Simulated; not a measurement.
# N4Pt2Ir, PBE0: a self-consistent calculation at fixed positions

Program: an electronic-structure code (development build), plane waves with its own PAW datasets. The cell is a crystal's, with a point defect. It was generated, and needn't be a real material.

## Input

Lengths are in Å, energies in eV and positions fractional. Keys for the starting density, mixing and convergence are left out.

```yaml
crystal:
  lattice:
    - [3.329175, 0.016161, 0.01298]
    - [-1.650592, 2.906495, 0.028842]
    - [0.034837, 0.109496, 9.040504]
  atoms:
    - { symbol: "N", position: [0.330701, 0.68161, 0.375688] }
    - { symbol: "N", position: [0.635764, 0.330039, 0.862896] }
    - { symbol: "N", position: [0.999737, 0.968239, 0.618918] }
    - { symbol: "N", position: [0.975078, 0.945974, 0.115708] }
    - { symbol: Pt, position: [0.345242, 0.68522, 0.990537] }
    - { symbol: Pt, position: [0.630332, 0.343573, 0.48781] }
    - { symbol: Ir, position: [0.712299, 0.348547, 0.203156] }
kpoints:
  mp_grid: { grid: [4, 4, 1], shift: [0, 0, 0] }
magnetization:
  spin_polarized: false
scf:
  occupations: { method: cold, width: 0.0143 }
hamiltonian:
  pseudopotentials: { kind: paw }
  xc: pbe0
total_charge: 1
basis:
  ecutwfc: 420
```

## Result

The hybrid ran on the mesh above. Its free energy and density were then corrected to a 6×6×2 mesh, by adding the change that a PBE run showed between the two meshes.

- Free energy: -38514.0514 eV per cell, -5502.0073 eV per atom (its zero depends on the PAW datasets)
- Valence electrons: 72
- k-points at the start of the run: 10
- Spin: not polarised

Electrons near each atom are the smooth valence density's integral over a sphere (radii in Å: N 1.02, Pt 1.40, Ir 1.40). The spheres may overlap, only waves up to 11 Å⁻¹ are summed, and the values aren't ionic charges.

| Atom | Electrons |
|---|---|
| N 1 | 4.63 |
| N 2 | 4.31 |
| N 3 | 4.32 |
| N 4 | 4.97 |
| Pt 5 | 16.97 |
| Pt 6 | 16.87 |
| Ir 7 | 16.10 |

Long-wave Fourier components of the smooth valence density, as its integral over the cell times exp(-iG·r), in electrons:

| h k l | d, Å | Re | Im |
|---|---|---|---|
| 0 0 1 | 9.038 | 4.36 | -15.0 |
| 0 0 2 | 4.519 | 17.0 | -3.43 |
| 0 0 3 | 3.013 | -7.75 | 4.71 |
| 0 1 0 | 2.914 | -12.2 | -4.98 |
| 1 0 0 | 2.902 | -12.4 | 8.25 |
| 1 -1 0 | 2.879 | -10.8 | -9.91 |
| 0 1 1 | 2.793 | -4.09 | 17.1 |
| 1 0 1 | 2.779 | 6.57 | -7.35 |
| 0 1 -1 | 2.754 | 3.96 | 6.65 |
| 1 0 -1 | 2.749 | -5.76 | -10.8 |
| 1 -1 -1 | 2.747 | -0.16 | 6.33 |
| 1 -1 1 | 2.739 | -7.91 | 18.2 |
| 0 1 2 | 2.476 | -5.81 | 0.70 |
| 1 0 2 | 2.463 | -3.57 | -16.1 |

This state isn't known to be the ground state.
